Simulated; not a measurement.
# K4, a composed functional: a self-consistent calculation at fixed positions

Program: an electronic-structure code (development build), plane waves with its own PAW datasets. The cell is a known structure type with other elements put in, at an estimated volume, with no exact symmetry. It was generated, and needn't be a real material.

## Input

Lengths are in Å, energies in eV and positions fractional. Keys for the starting density, mixing and convergence are left out.

```yaml
crystal:
  lattice:
    - [-2.69753219, 2.6975222, 5.39503242]
    - [2.69748824, -2.69748025, 5.39498947]
    - [2.69750123, 2.69749224, 0.0]
  atoms:
    - { symbol: K, position: [0.048198, 0.005753, 0.964045] }
    - { symbol: K, position: [0.042044, 0.465559, 0.58579] }
    - { symbol: K, position: [0.549543, 0.990474, 0.536189] }
    - { symbol: K, position: [0.558192, 0.521606, 0.047689] }
kpoints:
  mp_grid: { grid: [3, 3, 5], shift: [0.5, 0.5, 0.5] }
magnetization:
  spin_polarized: false
scf:
  occupations: { method: fermi_dirac }
  lower_state_search: "off"
hamiltonian:
  pseudopotentials: { kind: paw }
  xc: { exchange: rpbe, correlation: lyp }
basis:
  ecutwfc: 420
```

## Result

- Free energy: -6170.6906 eV per cell, -1542.6727 eV per atom (its zero depends on the PAW datasets)
- Energy extrapolated to zero smearing: -6170.6342 eV per cell
- Valence electrons: 36
- k-points at the start of the run: 23
- Spin: not polarised

Electrons near each atom are the smooth valence density's integral over a sphere (radii in Å: K 1.40). The spheres may overlap, only waves up to 11 Å⁻¹ are summed, and the values aren't ionic charges.

| Atom | Electrons |
|---|---|
| K 1 | 7.89 |
| K 2 | 7.89 |
| K 3 | 7.89 |
| K 4 | 7.89 |

Long-wave Fourier components of the smooth valence density, as its integral over the cell times exp(-iG·r), in electrons:

| h k l | d, Å | Re | Im |
|---|---|---|---|
| 1 0 0 | 6.230 | 0.25 | 0.78 |
| 0 1 0 | 6.230 | 0.23 | -0.42 |
| 1 1 0 | 5.395 | -1.04 | -3.64 |
| 1 -1 0 | 3.815 | 0.71 | 1.96 |
| 0 0 1 | 3.815 | 0.57 | 3.93 |
| 2 1 0 | 3.253 | 0.25 | -0.33 |
| 1 0 -1 | 3.253 | -0.53 | -4.24 |
| 1 0 1 | 3.253 | 2.00 | 3.98 |
| 0 1 1 | 3.253 | 0.20 | 2.46 |
| 1 2 0 | 3.253 | 0.69 | 3.13 |
| 0 1 -1 | 3.253 | -1.35 | -0.10 |
| 2 0 0 | 3.115 | 16.7 | -12.0 |
| 1 1 -1 | 3.115 | 19.1 | -1.49 |
| 1 1 1 | 3.115 | 17.6 | -9.52 |

This state isn't known to be the ground state.
